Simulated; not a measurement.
# Cu6As2S8, revPBE: a self-consistent calculation at fixed positions

Program: an electronic-structure code (development build), plane waves with its own PAW datasets. The cell matches entry 9015642 of the Crystallography Open Database, at 0.965 times its volume per atom.

## Input

Lengths are in Å, energies in eV and positions fractional. Keys for the starting density, mixing and convergence are left out.

```yaml
crystal:
  lattice:
    - [7.32436591, 0.0, 0.0]
    - [0.0, 6.36365241, 0.0]
    - [0.0, 0.0, 6.08432123]
  atoms:
    - { symbol: Cu, position: [0.0, 0.1533, 0.5005] }
    - { symbol: Cu, position: [0.5, 0.8467, 0.0005] }
    - { symbol: Cu, position: [0.2478, 0.3258, 0.9919] }
    - { symbol: Cu, position: [0.2522, 0.6742, 0.4919] }
    - { symbol: Cu, position: [0.7522, 0.3258, 0.9919] }
    - { symbol: Cu, position: [0.7478, 0.6742, 0.4919] }
    - { symbol: As, position: [0.0, 0.8277, 0.0] }
    - { symbol: As, position: [0.5, 0.1723, 0.5] }
    - { symbol: S, position: [0.0, 0.8225, 0.6411] }
    - { symbol: S, position: [0.5, 0.1775, 0.1411] }
    - { symbol: S, position: [0.0, 0.1474, 0.1255] }
    - { symbol: S, position: [0.5, 0.8526, 0.6255] }
    - { symbol: S, position: [0.2565, 0.3354, 0.6199] }
    - { symbol: S, position: [0.2435, 0.6646, 0.1199] }
    - { symbol: S, position: [0.7435, 0.3354, 0.6199] }
    - { symbol: S, position: [0.7565, 0.6646, 0.1199] }
kpoints:
  mp_grid: { grid: [3, 3, 3], shift: [0.5, 0.0, 0.0] }
magnetization:
  spin_polarized: false
scf:
  occupations: { method: fermi_dirac }
  lower_state_search: "off"
hamiltonian:
  pseudopotentials: { kind: paw }
  xc: revpbe
basis:
  ecutwfc: 420
```

## Result

- Free energy: -56732.7290 eV per cell, -3545.7956 eV per atom (its zero depends on the PAW datasets)
- Energy extrapolated to zero smearing: -56732.7225 eV per cell
- Valence electrons: 192
- k-points at the start of the run: 8
- Spin: not polarised

Electrons near each atom are the smooth valence density's integral over a sphere (radii in Å: Cu 1.40, As 1.40, S 1.32). The spheres may overlap, only waves up to 11 Å⁻¹ are summed, and the values aren't ionic charges.

| Atom | Electrons |
|---|---|
| Cu 1 | 18.78 |
| Cu 2 | 18.78 |
| Cu 3 | 18.85 |
| Cu 4 | 18.85 |
| Cu 5 | 18.85 |
| Cu 6 | 18.85 |
| As 7 | 14.67 |
| As 8 | 14.67 |
| S 9 | 5.61 |
| S 10 | 5.61 |
| S 11 | 5.58 |
| S 12 | 5.58 |
| S 13 | 5.56 |
| S 14 | 5.56 |
| S 15 | 5.56 |
| S 16 | 5.56 |

Long-wave Fourier components of the smooth valence density, as its integral over the cell times exp(-iG·r), in electrons:

| h k l | d, Å | Re | Im |
|---|---|---|---|
| 0 1 0 | 6.364 | 0.48 | 0.00 |
| 1 1 0 | 4.804 | 0.00 | -5.29 |
| 1 -1 0 | 4.804 | 0.00 | 5.29 |
| 1 0 1 | 4.680 | -7.05 | 0.23 |
| 1 0 -1 | 4.680 | -7.05 | -0.23 |
| 0 1 1 | 4.398 | 2.33 | -9.47 |
| 0 1 -1 | 4.398 | -2.33 | -9.47 |
| 1 1 1 | 3.770 | -7.17 | -0.30 |
| 1 1 -1 | 3.770 | -7.17 | 0.30 |
| 1 -1 1 | 3.770 | -7.17 | -0.30 |
| 1 -1 -1 | 3.770 | -7.17 | 0.30 |
| 2 0 0 | 3.662 | -9.42 | 0.00 |
| 0 2 0 | 3.182 | -67.1 | 0.00 |
| 2 1 0 | 3.174 | 65.8 | 0.00 |

This state isn't known to be the ground state.
